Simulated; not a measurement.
# Ge4S4, PBE: a self-consistent calculation at fixed positions

Program: an electronic-structure code (development build), plane waves with its own PAW datasets. The cell is disordered. It was generated, and needn't be a real material.

## Input

Lengths are in Å, energies in eV and positions fractional. Keys for the starting density, mixing and convergence are left out.

```yaml
crystal:
  lattice:
    - [5.839677, -0.318724, 0.723709]
    - [0.383163, 5.400504, -0.573273]
    - [-0.436186, -0.477626, 5.357053]
  atoms:
    - { symbol: Ge, position: [0.964382, 0.426058, 0.018695] }
    - { symbol: Ge, position: [0.843525, 0.899435, 0.880858] }
    - { symbol: Ge, position: [0.216573, 0.5891, 0.473431] }
    - { symbol: Ge, position: [0.060352, 0.073136, 0.389392] }
    - { symbol: S, position: [0.526761, 0.226306, 0.209935] }
    - { symbol: S, position: [0.452065, 0.276432, 0.732435] }
    - { symbol: S, position: [0.308402, 0.774653, 0.981722] }
    - { symbol: S, position: [0.638196, 0.752459, 0.307814] }
kpoints:
  mp_grid: { grid: [3, 4, 4], shift: [0.5, 0.0, 0.5] }
magnetization:
  spin_polarized: false
scf:
  occupations: { method: fermi_dirac }
  lower_state_search: "off"
hamiltonian:
  pseudopotentials: { kind: paw }
  xc: pbe
basis:
  ecutwfc: 420
```

## Result

- Free energy: -20784.1270 eV per cell, -2598.0159 eV per atom (its zero depends on the PAW datasets)
- Energy extrapolated to zero smearing: -20784.0427 eV per cell
- Valence electrons: 80
- k-points at the start of the run: 24
- Spin: not polarised

Electrons near each atom are the smooth valence density's integral over a sphere (radii in Å: Ge 1.40, S 1.32). The spheres may overlap, only waves up to 11 Å⁻¹ are summed, and the values aren't ionic charges.

| Atom | Electrons |
|---|---|
| Ge 1 | 12.49 |
| Ge 2 | 12.46 |
| Ge 3 | 12.50 |
| Ge 4 | 12.48 |
| S 5 | 5.03 |
| S 6 | 4.99 |
| S 7 | 5.05 |
| S 8 | 5.04 |

Long-wave Fourier components of the smooth valence density, as its integral over the cell times exp(-iG·r), in electrons:

| h k l | d, Å | Re | Im |
|---|---|---|---|
| 1 0 0 | 5.886 | 18.7 | -5.08 |
| 0 1 0 | 5.336 | 0.22 | 2.80 |
| 0 0 1 | 5.283 | 3.18 | -6.50 |
| 0 1 -1 | 4.193 | 3.06 | -1.59 |
| 1 0 1 | 4.029 | -1.49 | 16.6 |
| 1 1 0 | 3.978 | 2.05 | 9.26 |
| 1 -1 0 | 3.929 | 2.64 | 11.4 |
| 1 0 -1 | 3.841 | 9.53 | 20.4 |
| 1 -1 1 | 3.462 | -6.49 | -1.21 |
| 0 1 1 | 3.429 | -4.90 | 0.86 |
| 1 1 -1 | 3.370 | -0.61 | -0.75 |
| 1 1 1 | 3.015 | -24.5 | -5.11 |
| 2 0 0 | 2.943 | 5.15 | 2.19 |
| 1 -1 -1 | 2.914 | -7.78 | -5.03 |

This state isn't known to be the ground state.
